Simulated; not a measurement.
# SCOH, a composed functional: a self-consistent calculation at fixed positions

Program: an electronic-structure code (development build), plane waves with its own PAW datasets. The system is an isolated atom, molecule or cluster in a periodic box.

## Input

Lengths are in Å, energies in eV and positions fractional. Keys for the starting density, mixing and convergence are left out.

```yaml
crystal:
  lattice:
    - [11.111163, 0.0, 0.0]
    - [0.0, 10.529456, 0.0]
    - [0.0, 0.0, 8.793826]
  atoms:
    - { symbol: S, position: [0.619383307, 0.40512927, 0.508801384], spin: 0.0 }
    - { symbol: C, position: [0.500273802, 0.456519196, 0.45786388], spin: 1.0 }
    - { symbol: O, position: [0.428892193, 0.552928528, 0.54213612], spin: 0.0 }
    - { symbol: H, position: [0.380616693, 0.59487073, 0.459931451], spin: 0.0 }
kpoints:
  mp_grid: { grid: [1, 1, 1], shift: [0.0, 0.0, 0.0] }
magnetization:
  spin_polarized: true
scf:
  occupations: { method: fermi_dirac }
hamiltonian:
  pseudopotentials: { kind: paw }
  xc: { exchange: { slater: 0.78, rpw86: 0.22 }, correlation: lyp }
basis:
  ecutwfc: 420
```

## Result

- Free energy: -1673.8551 eV per cell, -418.4638 eV per atom (its zero depends on the PAW datasets)
- Energy extrapolated to zero smearing: -1673.8514 eV per cell
- Valence electrons: 17
- k-points at the start of the run: 1
- Spin: collinear
- Total spin moment of the cell: about 1.0 μB

Electrons near each atom are the smooth valence density's integral over a sphere (radii in Å: S 1.32, C 1.06, O 0.95, H 0.66). The spheres may overlap, only waves up to 11 Å⁻¹ are summed, and the values aren't ionic charges. The spin moments are the program's own, from other spheres that don't overlap.

| Atom | Electrons | Spin moment, μB |
|---|---|---|
| S 1 | 5.78 | 0.07 |
| C 2 | 4.19 | 0.21 |
| O 3 | 5.77 | 0.06 |
| H 4 | 0.95 | 0.00 |

Long-wave Fourier components of the smooth valence density, as its integral over the cell times exp(-iG·r), in electrons:

| h k l | d, Å | Re | Im |
|---|---|---|---|
| 1 0 0 | 11.111 | -14.0 | 0.71 |
| 0 1 0 | 10.530 | -14.6 | -1.79 |
| 0 0 1 | 8.794 | -15.4 | 0.69 |
| 1 1 0 | 7.643 | 15.2 | 0.98 |
| 1 -1 0 | 7.643 | 9.06 | -1.26 |
| 1 0 1 | 6.896 | 13.1 | -1.07 |
| 1 0 -1 | 6.896 | 12.3 | -0.07 |
| 0 1 1 | 6.750 | 12.6 | 0.92 |
| 0 1 -1 | 6.750 | 13.8 | 2.17 |
| 1 1 1 | 5.769 | -13.6 | -0.20 |
| 1 1 -1 | 5.769 | -14.0 | -1.58 |
| 1 -1 1 | 5.769 | -9.18 | 1.22 |
| 1 -1 -1 | 5.769 | -7.26 | 0.82 |
| 2 0 0 | 5.556 | 7.26 | 0.35 |

This state isn't known to be the ground state.
